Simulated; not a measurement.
# S8Pd2P2Na2, r2SCAN: a self-consistent calculation at fixed positions

Program: an electronic-structure code (development build), plane waves with its own PAW datasets. The cell is a slab in vacuum. It was generated, and needn't be a real material.

## Input

Lengths are in Å, energies in eV and positions fractional. Keys for the starting density, mixing and convergence are left out.

```yaml
crystal:
  lattice:
    - [7.426668, 0.0, 0.0]
    - [-0.022496, -7.114, 0.0]
    - [0.0, 0.0, 22.90393101]
  atoms:
    - { symbol: S, position: [0.989505, 0.7004, 0.60025402] }
    - { symbol: S, position: [0.423066, 0.89549, 0.59418476] }
    - { symbol: S, position: [0.268044, 0.441606, 0.59506648] }
    - { symbol: S, position: [0.748064, 0.217889, 0.59048528] }
    - { symbol: S, position: [0.899263, 0.395852, 0.4791965] }
    - { symbol: S, position: [0.463548, 0.233604, 0.487898] }
    - { symbol: S, position: [0.210029, 0.722887, 0.47557072] }
    - { symbol: S, position: [0.742037, 0.937519, 0.4823504] }
    - { symbol: Pd, position: [0.576772, 0.079389, 0.4081999] }
    - { symbol: Pd, position: [0.092494, 0.587748, 0.39974598] }
    - { symbol: P, position: [0.116775, 0.535321, 0.54054654] }
    - { symbol: P, position: [0.601949, 0.073317, 0.53339258] }
    - { symbol: Na, position: [0.580192, 0.550052, 0.54289952] }
    - { symbol: Na, position: [0.08931, 0.081236, 0.54461319] }
kpoints:
  mp_grid: { grid: [3, 3, 1], shift: [0.5, 0.5, 0.0] }
magnetization:
  spin_polarized: false
scf:
  occupations: { method: fermi_dirac }
hamiltonian:
  pseudopotentials: { kind: paw }
  xc: r2scan
basis:
  ecutwfc: 500
efield:
  axis: 3
  dipole_correction: true
```

## Result

- Free energy: -25712.6915 eV per cell, -1836.6208 eV per atom (its zero depends on the PAW datasets)
- Energy extrapolated to zero smearing: -25712.6245 eV per cell
- Valence electrons: 112
- k-points at the start of the run: 5
- Spin: not polarised

Electrons near each atom are the smooth valence density's integral over a sphere (radii in Å: S 1.32, Pd 1.40, P 1.39, Na 1.40). The spheres may overlap, only waves up to 11 Å⁻¹ are summed, and the values aren't ionic charges.

| Atom | Electrons |
|---|---|
| S 1 | 5.34 |
| S 2 | 5.14 |
| S 3 | 5.65 |
| S 4 | 5.45 |
| S 5 | 5.11 |
| S 6 | 5.77 |
| S 7 | 5.51 |
| S 8 | 5.74 |
| Pd 9 | 17.25 |
| Pd 10 | 17.22 |
| P 11 | 5.68 |
| P 12 | 6.19 |
| Na 13 | 8.26 |
| Na 14 | 8.18 |

Long-wave Fourier components of the smooth valence density, as the integral over the cell of the density times exp(-iG·r), in electrons:

| h k l | d, Å | Re | Im |
|---|---|---|---|
| 0 0 1 | 22.904 | -99.2 | -2.47 |
| 0 0 2 | 11.452 | 65.9 | 3.36 |
| 0 0 3 | 7.635 | -25.2 | -1.53 |
| 1 0 0 | 7.427 | -1.22 | -2.04 |
| 0 1 0 | 7.114 | -1.42 | -1.58 |
| 1 0 1 | 7.064 | 2.14 | 0.73 |
| 1 0 -1 | 7.064 | 1.18 | 1.38 |
| 0 1 1 | 6.794 | 1.38 | 1.72 |
| 0 1 -1 | 6.794 | 0.08 | 2.83 |
| 1 0 2 | 6.231 | -3.68 | 1.64 |
| 1 0 -2 | 6.231 | -1.53 | 1.10 |
| 0 1 2 | 6.043 | -0.29 | -2.51 |
| 0 1 -2 | 6.043 | 2.05 | -5.21 |
| 0 0 4 | 5.726 | -8.77 | -3.27 |

This state isn't known to be the ground state.
